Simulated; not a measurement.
# V2O8Cs4Na2, a composed functional: a self-consistent calculation at fixed positions

Program: an electronic-structure code (development build), plane waves with its own PAW datasets. The cell is a slab in vacuum. It was generated, and needn't be a real material.

## Input

Lengths are in Å, energies in eV and positions fractional. Keys for the starting density, mixing and convergence are left out.

```yaml
crystal:
  lattice:
    - [8.892791, 0.0, 0.0]
    - [-0.277835, -8.515129, 0.0]
    - [0.0, 0.0, 20.65030685]
  atoms:
    - { symbol: V, position: [0.661238, 0.229194, 0.57084593] }
    - { symbol: V, position: [0.114273, 0.742198, 0.55128033] }
    - { symbol: O, position: [0.66066, 0.432061, 0.57261894] }
    - { symbol: O, position: [0.114856, 0.537729, 0.55036381] }
    - { symbol: Cs, position: [0.417922, 0.498096, 0.46183884] }
    - { symbol: Cs, position: [0.868051, 0.494079, 0.44219051] }
    - { symbol: O, position: [0.293597, 0.178413, 0.41161616] }
    - { symbol: O, position: [0.987713, 0.818161, 0.49719773] }
    - { symbol: Na, position: [0.447854, 0.016547, 0.47942298] }
    - { symbol: Na, position: [0.835112, 0.972485, 0.42765277] }
    - { symbol: O, position: [0.582018, 0.828972, 0.41524897] }
    - { symbol: O, position: [0.475803, 0.155361, 0.58838384] }
    - { symbol: O, position: [0.70163, 0.161125, 0.49374498] }
    - { symbol: O, position: [0.298242, 0.817851, 0.53473517] }
    - { symbol: Cs, position: [0.682583, 0.79957, 0.58377611] }
    - { symbol: Cs, position: [0.091351, 0.177385, 0.54104535] }
kpoints:
  mp_grid: { grid: [2, 2, 1], shift: [0.5, 0.5, 0.0] }
magnetization:
  spin_polarized: false
scf:
  occupations: { method: gaussian, width: 0.0464 }
  lower_state_search: "off"
hamiltonian:
  pseudopotentials: { kind: paw }
  xc: { exchange: rpw86, correlation: lyp }
efield:
  axis: 3
  dipole_correction: true
  amplitude: -0.149
basis:
  ecutwfc: 420
```

## Result

- Free energy: -36343.8607 eV per cell, -2271.4913 eV per atom (its zero depends on the PAW datasets)
- Energy extrapolated to zero smearing: -36343.8327 eV per cell
- Valence electrons: 128
- k-points at the start of the run: 2
- Spin: not polarised

Electrons near each atom are the smooth valence density's integral over a sphere (radii in Å: V 1.40, O 0.95, Cs 1.40, Na 1.40). The spheres may overlap, only waves up to 11 Å⁻¹ are summed, and the values aren't ionic charges.

| Atom | Electrons |
|---|---|
| V 1 | 13.62 |
| V 2 | 13.63 |
| O 3 | 5.61 |
| O 4 | 5.60 |
| Cs 5 | 6.64 |
| Cs 6 | 6.64 |
| O 7 | 5.30 |
| O 8 | 5.64 |
| Na 9 | 8.32 |
| Na 10 | 8.21 |
| O 11 | 5.33 |
| O 12 | 5.55 |
| O 13 | 5.63 |
| O 14 | 5.57 |
| Cs 15 | 6.63 |
| Cs 16 | 6.63 |

Long-wave Fourier components of the smooth valence density, as its integral over the cell times exp(-iG·r), in electrons:

| h k l | d, Å | Re | Im |
|---|---|---|---|
| 0 0 1 | 20.650 | -117 | 8.36 |
| 0 0 2 | 10.325 | 89.1 | -14.7 |
| 1 0 0 | 8.888 | -8.73 | 9.04 |
| 0 1 0 | 8.515 | 14.0 | 0.32 |
| 1 0 1 | 8.164 | 5.70 | -7.83 |
| 1 0 -1 | 8.164 | 7.79 | -6.31 |
| 0 1 1 | 7.872 | -11.0 | -3.90 |
| 0 1 -1 | 7.872 | -14.6 | 2.04 |
| 0 0 3 | 6.883 | -51.6 | 17.7 |
| 1 0 2 | 6.736 | -1.04 | 2.42 |
| 1 0 -2 | 6.736 | -2.30 | 1.45 |
| 0 1 2 | 6.569 | 6.67 | 8.12 |
| 0 1 -2 | 6.569 | 12.5 | -2.96 |
| 1 -1 0 | 6.251 | -19.3 | -14.4 |

This state isn't known to be the ground state.
